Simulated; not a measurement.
# SiFe2V, PBE: a self-consistent calculation at fixed positions

Program: an electronic-structure code (development build), plane waves with its own PAW datasets. The cell is strained, with displaced atoms. It was generated, and needn't be a real material.

## Input

Lengths are in Å, energies in eV and positions fractional. Keys for the starting density, mixing and convergence are left out.

```yaml
crystal:
  lattice:
    - [-0.001672, 2.840427, 2.831744]
    - [2.819602, 0.013185, 2.816887]
    - [2.832651, 2.83862, 0.000135]
  atoms:
    - { symbol: Si, position: [0.494623, 0.510968, 0.49921] }
    - { symbol: Fe, position: [0.25589, 0.25124, 0.260757] }
    - { symbol: Fe, position: [0.750385, 0.74982, 0.740977] }
    - { symbol: V, position: [0.990979, 0.988473, 0.012072] }
kpoints:
  mp_grid: { grid: [6, 6, 6], shift: [0.0, 0.0, 0.0] }
magnetization:
  spin_polarized: false
scf:
  occupations: { method: fermi_dirac }
  lower_state_search: "off"
hamiltonian:
  pseudopotentials: { kind: paw }
  xc: pbe
basis:
  ecutwfc: 420
```

## Result

- Free energy: -12511.0793 eV per cell, -3127.7698 eV per atom (its zero depends on the PAW datasets)
- Energy extrapolated to zero smearing: -12510.9927 eV per cell
- Valence electrons: 49
- k-points at the start of the run: 112
- Spin: not polarised

Electrons near each atom are the smooth valence density's integral over a sphere (radii in Å: Si 1.40, Fe 1.40, V 1.40). The spheres may overlap, only waves up to 11 Å⁻¹ are summed, and the values aren't ionic charges.

| Atom | Electrons |
|---|---|
| Si 1 | 3.94 |
| Fe 2 | 16.32 |
| Fe 3 | 16.32 |
| V 4 | 12.74 |

Long-wave Fourier components of the smooth valence density, as the integral over the cell of the density times exp(-iG·r), in electrons:

| h k l | d, Å | Re | Im |
|---|---|---|---|
| 1 0 0 | 3.273 | 7.08 | 0.47 |
| 1 1 1 | 3.270 | 9.53 | 0.46 |
| 0 0 1 | 3.270 | 5.97 | -0.68 |
| 0 1 0 | 3.250 | 7.36 | 0.74 |
| 1 0 1 | 2.833 | -13.2 | 0.45 |
| 0 1 1 | 2.827 | -13.3 | 0.10 |
| 1 1 0 | 2.824 | -13.4 | 1.52 |
| 2 1 1 | 2.005 | 22.3 | -0.18 |
| 1 1 2 | 2.005 | 22.3 | -0.69 |
| 1 0 -1 | 2.003 | 22.3 | 0.51 |
| 1 -1 0 | 1.997 | 22.3 | -0.36 |
| 0 1 -1 | 1.995 | 22.2 | 0.86 |
| 1 2 1 | 1.993 | 22.2 | 0.17 |
| 2 1 2 | 1.711 | 2.48 | 0.27 |

This state isn't known to be the ground state. Spin polarisation was switched off, and a magnetic state may lie much lower.
